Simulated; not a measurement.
# Rh4P12, r2SCAN: a self-consistent calculation at fixed positions

Program: an electronic-structure code (development build), plane waves with its own PAW datasets. The cell is a known structure type with other elements put in, then strained and with its atoms displaced. It was generated, and needn't be a real material.

## Input

Lengths are in Å, energies in eV and positions fractional. Keys for the starting density, mixing and convergence are left out.

```yaml
crystal:
  lattice:
    - [-4.098596, 4.121687, 4.104707]
    - [4.093984, -4.119108, 4.097515]
    - [4.071897, 4.092408, -4.102128]
  atoms:
    - { symbol: Rh, position: [0.506977, 0.499843, 0.501303] }
    - { symbol: Rh, position: [0.995515, 0.027086, 0.493703] }
    - { symbol: Rh, position: [0.462036, 0.975413, 0.992218] }
    - { symbol: Rh, position: [0.989244, 0.516695, 0.003351] }
    - { symbol: P, position: [0.464647, 0.109558, 0.338599] }
    - { symbol: P, position: [0.775473, 0.139451, 0.643645] }
    - { symbol: P, position: [0.50379, 0.868466, 0.668935] }
    - { symbol: P, position: [0.189547, 0.849914, 0.338909] }
    - { symbol: P, position: [0.334532, 0.491754, 0.13338] }
    - { symbol: P, position: [0.637569, 0.791314, 0.137336] }
    - { symbol: P, position: [0.643271, 0.514956, 0.880576] }
    - { symbol: P, position: [0.355069, 0.210931, 0.854805] }
    - { symbol: P, position: [0.161542, 0.319858, 0.503139] }
    - { symbol: P, position: [0.129675, 0.667253, 0.789251] }
    - { symbol: P, position: [0.843152, 0.620846, 0.502596] }
    - { symbol: P, position: [0.854687, 0.358056, 0.231449] }
kpoints:
  mp_grid: { grid: [3, 3, 3], shift: [0.5, 0.0, 0.0] }
magnetization:
  spin_polarized: false
scf:
  occupations: { method: gaussian, width: 0.1466 }
  lower_state_search: "off"
hamiltonian:
  pseudopotentials: { kind: paw }
  xc: r2scan
basis:
  ecutwfc: 500
```

## Result

- Free energy: -34778.1588 eV per cell, -2173.6349 eV per atom (its zero depends on the PAW datasets)
- Energy extrapolated to zero smearing: -34778.1558 eV per cell
- Valence electrons: 128
- k-points at the start of the run: 14
- Spin: not polarised

Electrons near each atom are the smooth valence density's integral over a sphere (radii in Å: Rh 1.40, P 1.39). The spheres may overlap, only waves up to 11 Å⁻¹ are summed, and the values aren't ionic charges.

| Atom | Electrons |
|---|---|
| Rh 1 | 16.59 |
| Rh 2 | 16.90 |
| Rh 3 | 16.89 |
| Rh 4 | 16.70 |
| P 5 | 4.80 |
| P 6 | 4.63 |
| P 7 | 4.59 |
| P 8 | 4.83 |
| P 9 | 4.55 |
| P 10 | 4.79 |
| P 11 | 4.82 |
| P 12 | 4.66 |
| P 13 | 5.16 |
| P 14 | 4.95 |
| P 15 | 4.91 |
| P 16 | 4.53 |

Long-wave Fourier components of the smooth valence density, as the integral over the cell of the density times exp(-iG·r), in electrons:

| h k l | d, Å | Re | Im |
|---|---|---|---|
| 1 -1 0 | 5.810 | -4.91 | -2.95 |
| 1 0 0 | 5.806 | -5.01 | -2.19 |
| 0 1 -1 | 5.802 | -5.15 | 7.24 |
| 1 0 -1 | 5.790 | -5.32 | -1.45 |
| 0 1 0 | 5.784 | -4.49 | 1.53 |
| 0 0 1 | 5.772 | -4.32 | -0.28 |
| 1 -1 1 | 4.107 | -46.8 | -5.40 |
| 1 1 -1 | 4.101 | -45.0 | -0.45 |
| 1 -1 -1 | 4.083 | -46.5 | -4.19 |
| 2 -1 0 | 3.358 | -4.19 | 2.70 |
| 1 -2 1 | 3.355 | -3.37 | -3.88 |
| 2 0 -1 | 3.353 | -3.95 | 6.09 |
| 0 2 -1 | 3.349 | -3.45 | 6.65 |
| 2 -1 -1 | 3.348 | -3.79 | -1.53 |

This state isn't known to be the ground state.
